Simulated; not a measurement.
# La4I2Fe4Nb2Sn2, LDA +U: a self-consistent calculation at fixed positions

Program: an electronic-structure code (development build), plane waves with its own PAW datasets. The cell is a stack of two films. It was generated, and needn't be a real material.

## Input

Lengths are in Å, energies in eV and positions fractional. Keys for the starting density, mixing and convergence are left out.

```yaml
crystal:
  lattice:
    - [3.753303, 0.031227, 0.029228]
    - [-1.849608, 3.464861, -0.041088]
    - [0.196757, -0.205788, 26.181951]
  atoms:
    - { symbol: La, position: [0.847824, 0.70147, 0.424143], spin: 0.0 }
    - { symbol: La, position: [0.885692, 0.797531, 0.052198], spin: 0.0 }
    - { symbol: La, position: [0.933036, 0.776412, 0.212883], spin: 0.0 }
    - { symbol: La, position: [0.896256, 0.76066, 0.592834], spin: 0.0 }
    - { symbol: I, position: [0.54, 0.095119, 0.320161], spin: 0.0 }
    - { symbol: I, position: [0.193677, 0.422821, 0.692822], spin: 0.0 }
    - { symbol: Fe, position: [0.56112, 0.138108, 0.510294], spin: 4.0 }
    - { symbol: Fe, position: [0.224239, 0.389874, 0.137299], spin: 4.0 }
    - { symbol: Fe, position: [0.556445, 0.08578, 0.133803], spin: 4.0 }
    - { symbol: Fe, position: [0.254378, 0.464077, 0.513736], spin: 4.0 }
    - { symbol: Nb, position: [0.505511, 0.70014, 0.847622], spin: 1.0 }
    - { symbol: Nb, position: [0.77057, 0.353532, 0.953715], spin: 1.0 }
    - { symbol: Sn, position: [0.812726, 0.397655, 0.801859], spin: 0.0 }
    - { symbol: Sn, position: [0.12163, 0.027252, 0.907094], spin: 0.0 }
kpoints:
  mp_grid: { grid: [5, 5, 1], shift: [0.0, 0.5, 0.0] }
magnetization:
  spin_polarized: true
scf:
  occupations: { method: fermi_dirac, width: 0.0114 }
hamiltonian:
  pseudopotentials: { kind: paw }
  xc: lda
  hubbard:
    projectors: all-electron-ortho-atomic
    sites: [{ species: Fe, l: d, u_eff: 5.49 }]
basis:
  ecutwfc: 420
```

## Result

- Free energy: -77322.7095 eV per cell, -5523.0507 eV per atom (its zero depends on the PAW datasets)
- Energy extrapolated to zero smearing: -77322.7067 eV per cell
- Valence electrons: 196
- k-points at the start of the run: 13
- Spin: collinear
- Total spin moment of the cell: about 9.4 μB

Electrons near each atom are the smooth valence density's integral over a sphere (radii in Å: La 1.40, I 1.40, Fe 1.40, Nb 1.40, Sn 1.40). The spheres may overlap, only waves up to 11 Å⁻¹ are summed, and the values aren't ionic charges. The spin moments are the program's own, from other spheres that don't overlap.

| Atom | Electrons | Spin moment, μB |
|---|---|---|
| La 1 | 8.23 | -0.20 |
| La 2 | 8.31 | -0.12 |
| La 3 | 8.30 | -0.21 |
| La 4 | 8.26 | -0.18 |
| I 5 | 15.12 | -0.01 |
| I 6 | 15.10 | 0.00 |
| Fe 7 | 15.98 | 2.52 |
| Fe 8 | 16.07 | 2.48 |
| Fe 9 | 16.07 | 2.52 |
| Fe 10 | 16.01 | 2.51 |
| Nb 11 | 11.78 | 0.00 |
| Nb 12 | 11.48 | 0.05 |
| Sn 13 | 12.69 | 0.00 |
| Sn 14 | 12.95 | 0.00 |

Long-wave Fourier components of the smooth valence density, as its integral over the cell times exp(-iG·r), in electrons:

| h k l | d, Å | Re | Im |
|---|---|---|---|
| 0 0 1 | 26.177 | 5.98 | 1.00 |
| 0 0 2 | 13.089 | 13.8 | -6.69 |
| 0 0 3 | 8.726 | -43.5 | 3.39 |
| 0 0 4 | 6.544 | -12.0 | -0.15 |
| 0 0 5 | 5.236 | -42.3 | 28.9 |
| 0 0 6 | 4.363 | 38.0 | 10.5 |
| 0 0 7 | 3.740 | 0.33 | 20.0 |
| 0 1 0 | 3.480 | -7.97 | -24.4 |
| 0 1 -1 | 3.457 | 9.65 | 24.7 |
| 0 1 1 | 3.442 | 3.01 | -24.6 |
| 0 1 -2 | 3.376 | 11.1 | -11.9 |
| 0 1 2 | 3.350 | -3.75 | 7.61 |
| 1 0 0 | 3.326 | -10.3 | -1.40 |
| 1 0 1 | 3.302 | 13.4 | 23.1 |

A later search on this cell and these settings reached a state 1.6 meV per atom lower, so the state above isn't the ground state.
